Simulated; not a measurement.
# KCd4P3, a composed functional: a self-consistent calculation at fixed positions

Program: an electronic-structure code (development build), plane waves with its own PAW datasets. The cell is strained, with displaced atoms. It was generated, and needn't be a real material.

## Input

Lengths are in Å, energies in eV and positions fractional. Keys for the starting density, mixing and convergence are left out.

```yaml
crystal:
  lattice:
    - [4.444846, -0.036212, 0.180952]
    - [-2.253783, 3.672663, -0.228961]
    - [-1.742665, 0.803087, 11.079207]
  atoms:
    - { symbol: K, position: [0.50835, 0.455111, 0.495984] }
    - { symbol: Cd, position: [0.016674, 0.874886, 0.258971] }
    - { symbol: Cd, position: [0.882119, 0.079783, 0.730834] }
    - { symbol: Cd, position: [0.336956, 0.666627, 0.900572] }
    - { symbol: Cd, position: [0.726425, 0.363054, 0.115115] }
    - { symbol: P, position: [0.213903, 0.715376, 0.678477] }
    - { symbol: P, position: [0.781753, 0.229892, 0.317641] }
    - { symbol: P, position: [0.953829, 0.917988, 0.014339] }
kpoints:
  mp_grid: { grid: [5, 5, 2], shift: [0.5, 0.5, 0.5] }
magnetization:
  spin_polarized: false
scf:
  occupations: { method: fermi_dirac, width: 0.137 }
  lower_state_search: "off"
hamiltonian:
  pseudopotentials: { kind: paw }
  xc: { exchange: { slater: 0.2, b88: 0.8 }, correlation: pbe }
total_charge: -1
basis:
  ecutwfc: 420
```

## Result

- Free energy: -36690.5064 eV per cell, -4586.3133 eV per atom (its zero depends on the PAW datasets)
- Energy extrapolated to zero smearing: -36690.4044 eV per cell
- Valence electrons: 105
- k-points at the start of the run: 25
- Spin: not polarised

Electrons near each atom are the smooth valence density's integral over a sphere (radii in Å: K 1.40, Cd 1.40, P 1.39). The spheres may overlap, only waves up to 11 Å⁻¹ are summed, and the values aren't ionic charges.

| Atom | Electrons |
|---|---|
| K 1 | 7.93 |
| Cd 2 | 19.05 |
| Cd 3 | 18.94 |
| Cd 4 | 18.87 |
| Cd 5 | 19.18 |
| P 6 | 4.66 |
| P 7 | 4.79 |
| P 8 | 4.65 |

Long-wave Fourier components of the smooth valence density, as its integral over the cell times exp(-iG·r), in electrons:

| h k l | d, Å | Re | Im |
|---|---|---|---|
| 0 0 1 | 11.163 | 19.0 | -2.28 |
| 0 0 2 | 5.581 | -20.6 | -3.37 |
| 1 -1 0 | 3.805 | 0.17 | 2.72 |
| 1 0 0 | 3.758 | 14.0 | 11.8 |
| 1 -1 -1 | 3.737 | 25.6 | 4.95 |
| 0 0 3 | 3.721 | -3.37 | 1.75 |
| 0 1 0 | 3.655 | 2.83 | 4.65 |
| 1 0 -1 | 3.651 | -12.8 | 7.11 |
| 0 1 1 | 3.508 | -9.36 | 8.68 |
| 1 -1 1 | 3.480 | -54.5 | -0.57 |
| 1 0 1 | 3.478 | 7.51 | -6.82 |
| 0 1 -1 | 3.439 | -6.02 | 1.28 |
| 1 -1 -2 | 3.330 | 12.1 | -4.87 |
| 1 0 -2 | 3.240 | -55.2 | -2.59 |

This state isn't known to be the ground state.
